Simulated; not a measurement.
# Pd5Sr, PBE: a self-consistent calculation at fixed positions

Program: an electronic-structure code (development build), plane waves with its own PAW datasets. The cell is disordered. It was generated, and needn't be a real material.

## Input

Lengths are in Å, energies in eV and positions fractional. Keys for the starting density, mixing and convergence are left out.

```yaml
crystal:
  lattice:
    - [4.741802, 0.408536, -0.158794]
    - [-0.369789, 5.229519, 0.213471]
    - [-0.64464, 0.618029, 4.839666]
  atoms:
    - { symbol: Pd, position: [0.758293, 0.603121, 0.026615] }
    - { symbol: Pd, position: [0.600671, 0.979724, 0.300883] }
    - { symbol: Pd, position: [0.065722, 0.10931, 0.095893] }
    - { symbol: Pd, position: [0.920294, 0.300585, 0.548224] }
    - { symbol: Pd, position: [0.4707, 0.252709, 0.796905] }
    - { symbol: Sr, position: [0.194627, 0.776196, 0.675221] }
kpoints:
  mp_grid: { grid: [4, 4, 4], shift: [0.5, 0.5, 0.5] }
magnetization:
  spin_polarized: false
scf:
  occupations: { method: fermi_dirac }
  lower_state_search: "off"
hamiltonian:
  pseudopotentials: { kind: paw }
  xc: pbe
basis:
  ecutwfc: 420
```

## Result

- Free energy: -38408.3787 eV per cell, -6401.3965 eV per atom (its zero depends on the PAW datasets)
- Energy extrapolated to zero smearing: -38408.2849 eV per cell
- Valence electrons: 100
- k-points at the start of the run: 32
- Spin: not polarised

Electrons near each atom are the smooth valence density's integral over a sphere (radii in Å: Pd 1.40, Sr 1.40). The spheres may overlap, only waves up to 11 Å⁻¹ are summed, and the values aren't ionic charges.

| Atom | Electrons |
|---|---|
| Pd 1 | 17.17 |
| Pd 2 | 17.28 |
| Pd 3 | 17.30 |
| Pd 4 | 17.30 |
| Pd 5 | 17.32 |
| Sr 6 | 8.20 |

Long-wave Fourier components of the smooth valence density, as its integral over the cell times exp(-iG·r), in electrons:

| h k l | d, Å | Re | Im |
|---|---|---|---|
| 0 1 0 | 5.162 | 11.0 | -21.3 |
| 0 0 1 | 4.786 | 9.35 | -0.18 |
| 1 0 0 | 4.702 | 3.18 | 15.7 |
| 0 1 1 | 3.871 | 7.08 | -11.5 |
| 1 0 -1 | 3.654 | -13.5 | 5.96 |
| 1 1 0 | 3.551 | -8.31 | -14.3 |
| 1 -1 0 | 3.406 | -1.11 | -4.72 |
| 0 1 -1 | 3.233 | -11.6 | 21.7 |
| 1 -1 -1 | 3.140 | 11.0 | -16.5 |
| 1 0 1 | 3.118 | 8.90 | -2.22 |
| 1 1 1 | 2.857 | -14.2 | 5.26 |
| 1 1 -1 | 2.846 | 5.59 | -15.2 |
| 0 2 0 | 2.581 | -7.19 | -9.64 |
| 1 -1 1 | 2.513 | 39.9 | -19.1 |

This state isn't known to be the ground state.
